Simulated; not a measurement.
# Ge4Zr2, PBE0: a self-consistent calculation at fixed positions

Program: an electronic-structure code (development build), plane waves with its own PAW datasets. The cell is strained, with displaced atoms. It was generated, and needn't be a real material.

## Input

Lengths are in Å, energies in eV and positions fractional. Keys for the starting density, mixing and convergence are left out.

```yaml
crystal:
  lattice:
    - [3.73904, -0.006693, 0.02977]
    - [1.882745, -7.555058, 0.087609]
    - [-0.029545, 0.036526, -3.776723]
  atoms:
    - { symbol: Ge, position: [0.744145, 0.472931, 0.824093] }
    - { symbol: Ge, position: [0.270687, 0.491373, 0.178969] }
    - { symbol: Zr, position: [0.127882, 0.808222, 0.695377] }
    - { symbol: Zr, position: [0.956906, 0.200857, 0.24466] }
    - { symbol: Ge, position: [0.466687, 0.107704, 0.827485] }
    - { symbol: Ge, position: [0.622251, 0.880218, 0.258516] }
kpoints:
  mp_grid: { grid: [3, 2, 3], shift: [0, 0, 0] }
magnetization:
  spin_polarized: false
scf:
  occupations: { method: fermi_dirac }
hamiltonian:
  pseudopotentials: { kind: paw }
  xc: pbe0
basis:
  ecutwfc: 420
```

## Result

The hybrid ran on the mesh above. Its free energy and density were then corrected to a 5×3×5 mesh, by adding the change that a PBE run showed between the two meshes.

- Free energy: -25556.5991 eV per cell, -4259.4332 eV per atom (its zero depends on the PAW datasets)
- Valence electrons: 80
- k-points at the start of the run: 10
- Spin: not polarised

Electrons near each atom are the smooth valence density's integral over a sphere (radii in Å: Ge 1.40, Zr 1.40). The spheres may overlap, only waves up to 11 Å⁻¹ are summed, and the values aren't ionic charges.

| Atom | Electrons |
|---|---|
| Ge 1 | 13.30 |
| Ge 2 | 13.29 |
| Zr 3 | 10.10 |
| Zr 4 | 10.24 |
| Ge 5 | 13.40 |
| Ge 6 | 13.34 |

Long-wave Fourier components of the smooth valence density, as its integral over the cell times exp(-iG·r), in electrons:

| h k l | d, Å | Re | Im |
|---|---|---|---|
| 0 1 0 | 7.551 | 0.75 | -2.37 |
| 0 0 1 | 3.776 | 11.8 | -1.81 |
| 0 2 0 | 3.775 | 12.5 | 5.70 |
| 1 1 0 | 3.632 | -6.66 | 1.93 |
| 1 0 0 | 3.626 | -7.95 | 2.05 |
| 0 1 -1 | 3.403 | -7.96 | -6.89 |
| 0 1 1 | 3.351 | -4.69 | -6.76 |
| 1 2 0 | 3.006 | -18.9 | 2.97 |
| 1 -1 0 | 2.997 | -8.33 | 2.66 |
| 0 2 -1 | 2.696 | 0.85 | -5.44 |
| 0 2 1 | 2.644 | 18.5 | -2.89 |
| 1 1 -1 | 2.644 | -10.1 | -3.50 |
| 1 0 -1 | 2.630 | -1.90 | 2.31 |
| 1 0 1 | 2.602 | -8.85 | -1.90 |

This state isn't known to be the ground state.
